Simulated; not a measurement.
# BaFe2O3, a composed functional: a self-consistent calculation at fixed positions

Program: an electronic-structure code (development build), plane waves with its own PAW datasets. The cell is a known structure type with other elements put in, at an estimated volume. It was generated, and needn't be a real material.

## Input

Lengths are in Å, energies in eV and positions fractional. Keys for the starting density, mixing and convergence are left out.

```yaml
crystal:
  lattice:
    - [0.0, 0.0, 3.499396]
    - [0.0, -4.320059, 0.0]
    - [5.402291, 2.16003, -1.749698]
  atoms:
    - { symbol: Ba, position: [0.5, 0.0, 0.0] }
    - { symbol: Fe, position: [0.1883, 0.6883, 0.3766], spin: 4.0 }
    - { symbol: Fe, position: [0.8117, 0.3117, 0.6234], spin: 4.0 }
    - { symbol: O, position: [0.203, 0.203, 0.406] }
    - { symbol: O, position: [0.797, 0.797, 0.594] }
    - { symbol: O, position: [0.0, 0.5, 0.0] }
kpoints:
  mp_grid: { grid: [5, 5, 4], shift: [0, 0, 0] }
magnetization:
  spin_polarized: true
scf:
  occupations: { method: fermi_dirac }
hamiltonian:
  pseudopotentials: { kind: paw }
  xc:
    exchange: hjs_pbesol
    correlation: pbesol
    exx: { coeff: 0.19, omega: 0.254 }
basis:
  ecutwfc: 420
```

## Result

- Free energy: -16482.5394 eV per cell, -2747.0899 eV per atom (its zero depends on the PAW datasets)
- Energy extrapolated to zero smearing: -16482.5382 eV per cell
- Valence electrons: 60
- k-points at the start of the run: 51
- Spin: collinear
- Total spin moment of the cell: about 8.0 μB

Electrons near each atom are the smooth valence density's integral over a sphere (radii in Å: Ba 1.40, Fe 1.40, O 0.95). The spheres may overlap, only waves up to 11 Å⁻¹ are summed, and the values aren't ionic charges. The spin moments are the program's own, from other spheres that don't overlap.

| Atom | Electrons | Spin moment, μB |
|---|---|---|
| Ba 1 | 7.42 | 0.00 |
| Fe 2 | 15.46 | 3.35 |
| Fe 3 | 15.46 | 3.35 |
| O 4 | 5.68 | 0.19 |
| O 5 | 5.68 | 0.19 |
| O 6 | 5.68 | 0.15 |

Long-wave Fourier components of the smooth valence density, as its integral over the cell times exp(-iG·r), in electrons:

| h k l | d, Å | Re | Im |
|---|---|---|---|
| 0 0 1 | 5.402 | -16.9 | 0.00 |
| 0 1 0 | 4.011 | -6.67 | 0.00 |
| 0 1 -1 | 4.011 | -6.67 | 0.00 |
| 1 0 0 | 3.329 | 12.6 | 0.00 |
| 1 0 -1 | 3.329 | 12.6 | 0.00 |
| 0 1 1 | 2.766 | 11.9 | 0.00 |
| 0 1 -2 | 2.766 | 11.9 | 0.00 |
| 1 1 -1 | 2.719 | -19.9 | 0.00 |
| 1 -1 0 | 2.719 | -19.9 | 0.00 |
| 0 0 2 | 2.701 | 10.7 | 0.00 |
| 1 0 1 | 2.510 | -23.2 | 0.00 |
| 1 0 -2 | 2.510 | -23.2 | 0.00 |
| 1 1 0 | 2.429 | 1.91 | 0.00 |
| 1 1 -2 | 2.429 | 1.91 | 0.00 |

This state isn't known to be the ground state.
